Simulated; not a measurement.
# N, PBE: a self-consistent calculation at fixed positions

Program: an electronic-structure code (development build), plane waves with its own PAW datasets. The system is an isolated atom, molecule or cluster in a periodic box.

## Input

Lengths are in Å, energies in eV and positions fractional. Keys for the starting density, mixing and convergence are left out.

```yaml
crystal:
  lattice:
    - [7.277366, 0.0, 0.0]
    - [0.0, 7.277366, 0.0]
    - [0.0, 0.0, 7.277366]
  atoms:
    - { symbol: "N", position: [0.5, 0.5, 0.5], spin: 3.0 }
kpoints:
  mp_grid: { grid: [1, 1, 1], shift: [0.0, 0.0, 0.0] }
magnetization:
  spin_polarized: true
scf:
  occupations: { method: fermi_dirac, width: 0.031 }
hamiltonian:
  pseudopotentials: { kind: paw }
  xc: pbe
basis:
  ecutwfc: 420
```

## Result

- Free energy: -378.7271 eV per cell, -378.7271 eV per atom (its zero depends on the PAW datasets)
- Energy extrapolated to zero smearing: -378.7271 eV per cell
- Valence electrons: 5
- k-points at the start of the run: 1
- Spin: collinear
- Total spin moment of the cell: about 3.0 μB

Electrons near each atom are the smooth valence density's integral over a sphere (radii in Å: N 1.02). The spheres may overlap, only waves up to 11 Å⁻¹ are summed, and the values aren't ionic charges. The spin moments are the program's own, from other spheres that don't overlap.

| Atom | Electrons | Spin moment, μB |
|---|---|---|
| N 1 | 4.03 | 3.00 |

Long-wave Fourier components of the smooth valence density, as its integral over the cell times exp(-iG·r), in electrons:

| h k l | d, Å | Re | Im |
|---|---|---|---|
| 0 0 1 | 7.277 | -4.59 | 0.00 |
| 0 1 0 | 7.277 | -4.59 | 0.00 |
| 1 0 0 | 7.277 | -4.59 | 0.00 |
| 0 1 1 | 5.146 | 4.23 | 0.00 |
| 0 1 -1 | 5.146 | 4.23 | 0.00 |
| 1 0 1 | 5.146 | 4.23 | 0.00 |
| 1 0 -1 | 5.146 | 4.23 | 0.00 |
| 1 1 0 | 5.146 | 4.23 | 0.00 |
| 1 -1 0 | 5.146 | 4.23 | 0.00 |
| 1 1 1 | 4.202 | -3.91 | 0.00 |
| 1 1 -1 | 4.202 | -3.91 | 0.00 |
| 1 -1 1 | 4.202 | -3.91 | 0.00 |
| 1 -1 -1 | 4.202 | -3.91 | 0.00 |
| 0 0 2 | 3.639 | 3.62 | 0.00 |

This state isn't known to be the ground state.
